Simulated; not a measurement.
# Pt3Os, HSE06: a self-consistent calculation at fixed positions

Program: an electronic-structure code (development build), plane waves with its own PAW datasets. The cell is a crystal's, with a point defect. It was generated, and needn't be a real material.

## Input

Lengths are in Å, energies in eV and positions fractional. Keys for the starting density, mixing and convergence are left out.

```yaml
crystal:
  lattice:
    - [3.609353, 0.039557, 0.015419]
    - [0.039557, 3.703394, 0.028919]
    - [0.015419, 0.028919, 3.637076]
  atoms:
    - { symbol: Pt, position: [0.022139, 0.458052, 0.480629] }
    - { symbol: Pt, position: [0.529008, 0.008731, 0.567869] }
    - { symbol: Pt, position: [0.501414, 0.510472, 0.99583] }
    - { symbol: Os, position: [0.026759, 0.965415, 0.993007] }
kpoints:
  mp_grid: { grid: [3, 3, 3], shift: [0, 0, 0] }
magnetization:
  spin_polarized: false
scf:
  occupations: { method: fermi_dirac }
hamiltonian:
  pseudopotentials: { kind: paw }
  xc: hse06
basis:
  ecutwfc: 420
```

## Result

The hybrid ran on the mesh above. Its free energy and density were then corrected to a 5×5×5 mesh, by adding the change that a PBE run showed between the two meshes.

- Free energy: -48955.9684 eV per cell, -12238.9921 eV per atom (its zero depends on the PAW datasets)
- Valence electrons: 70
- k-points at the start of the run: 14
- Spin: not polarised

Electrons near each atom are the smooth valence density's integral over a sphere (radii in Å: Pt 1.40, Os 1.40). The spheres may overlap, only waves up to 11 Å⁻¹ are summed, and the values aren't ionic charges.

| Atom | Electrons |
|---|---|
| Pt 1 | 17.97 |
| Pt 2 | 18.13 |
| Pt 3 | 18.07 |
| Os 4 | 15.81 |

Long-wave Fourier components of the smooth valence density, as its integral over the cell times exp(-iG·r), in electrons:

| h k l | d, Å | Re | Im |
|---|---|---|---|
| 0 1 0 | 3.702 | -1.67 | -0.83 |
| 0 0 1 | 3.637 | -0.64 | 4.50 |
| 1 0 0 | 3.609 | -1.89 | -1.16 |
| 0 1 1 | 2.615 | -1.52 | 10.3 |
| 1 1 0 | 2.612 | -1.34 | 0.71 |
| 0 1 -1 | 2.574 | -1.15 | 0.10 |
| 1 0 1 | 2.572 | -3.36 | -6.24 |
| 1 -1 0 | 2.557 | -1.39 | 2.46 |
| 1 0 -1 | 2.551 | -1.76 | 3.31 |
| 1 1 1 | 2.139 | 25.3 | -2.46 |
| 1 1 -1 | 2.105 | 26.3 | 0.66 |
| 1 -1 -1 | 2.096 | 24.5 | -3.51 |
| 1 -1 1 | 2.087 | 24.4 | -6.77 |
| 0 2 0 | 1.851 | 19.6 | 3.28 |

This state isn't known to be the ground state.
